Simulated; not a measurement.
# Ir8, r2SCAN: a self-consistent calculation at fixed positions

Program: an electronic-structure code (development build), plane waves with its own PAW datasets. The cell is a known structure type with other elements put in, at an estimated volume. It was generated, and needn't be a real material.

## Input

Lengths are in Å, energies in eV and positions fractional. Keys for the starting density, mixing and convergence are left out.

```yaml
crystal:
  lattice:
    - [1.84496203, 3.19556507, 0.0]
    - [-1.84496203, 3.19556507, 0.0]
    - [0.0, 0.0, 12.35864019]
  atoms:
    - { symbol: Ir, position: [0.0, 0.0, 0.4062] }
    - { symbol: Ir, position: [0.0, 0.0, 0.9062] }
    - { symbol: Ir, position: [0.0, 0.0, 0.0938] }
    - { symbol: Ir, position: [0.0, 0.0, 0.5938] }
    - { symbol: Ir, position: [0.33333, 0.33334, 0.3437] }
    - { symbol: Ir, position: [0.66667, 0.66666, 0.8437] }
    - { symbol: Ir, position: [0.33333, 0.33334, 0.1563] }
    - { symbol: Ir, position: [0.66667, 0.66666, 0.6563] }
kpoints:
  mp_grid: { grid: [6, 6, 2], shift: [0.0, 0.0, 0.5] }
magnetization:
  spin_polarized: false
scf:
  occupations: { method: fermi_dirac, width: 0.0103 }
  lower_state_search: "off"
hamiltonian:
  pseudopotentials: { kind: paw }
  xc: r2scan
basis:
  ecutwfc: 500
```

## Result

- Free energy: -95578.6039 eV per cell, -11947.3255 eV per atom (its zero depends on the PAW datasets)
- Energy extrapolated to zero smearing: -95578.6033 eV per cell
- Valence electrons: 136
- k-points at the start of the run: 7
- Spin: not polarised

Electrons near each atom are the smooth valence density's integral over a sphere (radii in Å: Ir 1.40). The spheres may overlap, only waves up to 11 Å⁻¹ are summed, and the values aren't ionic charges.

| Atom | Electrons |
|---|---|
| Ir 1 | 16.80 |
| Ir 2 | 16.80 |
| Ir 3 | 16.80 |
| Ir 4 | 16.80 |
| Ir 5 | 16.81 |
| Ir 6 | 16.81 |
| Ir 7 | 16.81 |
| Ir 8 | 16.81 |

Long-wave Fourier components of the smooth valence density, as its integral over the cell times exp(-iG·r), in electrons:

| h k l | d, Å | Re | Im |
|---|---|---|---|
| 0 0 2 | 6.179 | -0.07 | 0.00 |
| 1 1 0 | 3.196 | 21.0 | 0.00 |
| 0 1 0 | 3.196 | 21.0 | 0.00 |
| 1 0 0 | 3.196 | 21.0 | 0.00 |
| 0 1 1 | 3.094 | -29.4 | 0.00 |
| 0 1 -1 | 3.094 | 29.4 | 0.00 |
| 1 0 1 | 3.094 | -29.4 | 0.00 |
| 1 0 -1 | 3.094 | 29.4 | 0.00 |
| 1 1 1 | 3.094 | 29.4 | 0.00 |
| 1 1 -1 | 3.094 | -29.4 | 0.00 |
| 0 0 4 | 3.090 | -57.6 | 0.00 |
| 0 1 2 | 2.838 | 21.4 | 0.00 |
| 0 1 -2 | 2.838 | 21.4 | 0.00 |
| 1 0 2 | 2.838 | 21.4 | 0.00 |

This state isn't known to be the ground state.
